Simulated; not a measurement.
# Pd3La, r2SCAN +U: a self-consistent calculation at fixed positions

Program: an electronic-structure code (development build), plane waves with its own PAW datasets. The cell is a known structure type with other elements put in, at an estimated volume. It was generated, and needn't be a real material.

## Input

Lengths are in Å, energies in eV and positions fractional. Keys for the starting density, mixing and convergence are left out.

```yaml
crystal:
  lattice:
    - [4.23536, 0.0, 0.0]
    - [0.0, 4.23536, 0.0]
    - [0.0, 0.0, 4.23536]
  atoms:
    - { symbol: Pd, position: [0.0, 0.5, 0.5] }
    - { symbol: Pd, position: [0.5, 0.0, 0.5] }
    - { symbol: Pd, position: [0.5, 0.5, 0.0] }
    - { symbol: La, position: [0.0, 0.0, 0.0] }
kpoints:
  mp_grid: { grid: [4, 4, 4], shift: [0.5, 0.5, 0.5] }
magnetization:
  spin_polarized: false
scf:
  occupations: { method: fermi_dirac }
  lower_state_search: "off"
hamiltonian:
  pseudopotentials: { kind: paw }
  xc: r2scan
  hubbard:
    projectors: all-electron-ortho-atomic
    sites: [{ species: La, l: f, u_eff: 5.91 }]
basis:
  ecutwfc: 500
```

## Result

- Free energy: -27224.5762 eV per cell, -6806.1440 eV per atom (its zero depends on the PAW datasets)
- Energy extrapolated to zero smearing: -27224.5329 eV per cell
- Valence electrons: 65
- k-points at the start of the run: 4
- Spin: not polarised

Electrons near each atom are the smooth valence density's integral over a sphere (radii in Å: Pd 1.40, La 1.40). The spheres may overlap, only waves up to 11 Å⁻¹ are summed, and the values aren't ionic charges.

| Atom | Electrons |
|---|---|
| Pd 1 | 17.31 |
| Pd 2 | 17.31 |
| Pd 3 | 17.31 |
| La 4 | 8.33 |

Eigenvalues of the Hubbard occupation matrices (for one spin):

- La 4 4f: 0.01 0.01 0.01 0.01 0.01 0.01 0.01

Long-wave Fourier components of the smooth valence density, as its integral over the cell times exp(-iG·r), in electrons:

| h k l | d, Å | Re | Im |
|---|---|---|---|
| 0 0 1 | 4.235 | -8.12 | 0.00 |
| 0 1 0 | 4.235 | -8.12 | 0.00 |
| 1 0 0 | 4.235 | -8.12 | 0.00 |
| 0 1 1 | 2.995 | -7.71 | 0.00 |
| 0 1 -1 | 2.995 | -7.71 | 0.00 |
| 1 0 1 | 2.995 | -7.71 | 0.00 |
| 1 0 -1 | 2.995 | -7.71 | 0.00 |
| 1 1 0 | 2.995 | -7.71 | 0.00 |
| 1 -1 0 | 2.995 | -7.71 | 0.00 |
| 1 1 1 | 2.445 | 31.5 | 0.00 |
| 1 1 -1 | 2.445 | 31.5 | 0.00 |
| 1 -1 1 | 2.445 | 31.5 | 0.00 |
| 1 -1 -1 | 2.445 | 31.5 | 0.00 |
| 0 0 2 | 2.118 | 25.9 | 0.00 |

This state isn't known to be the ground state.
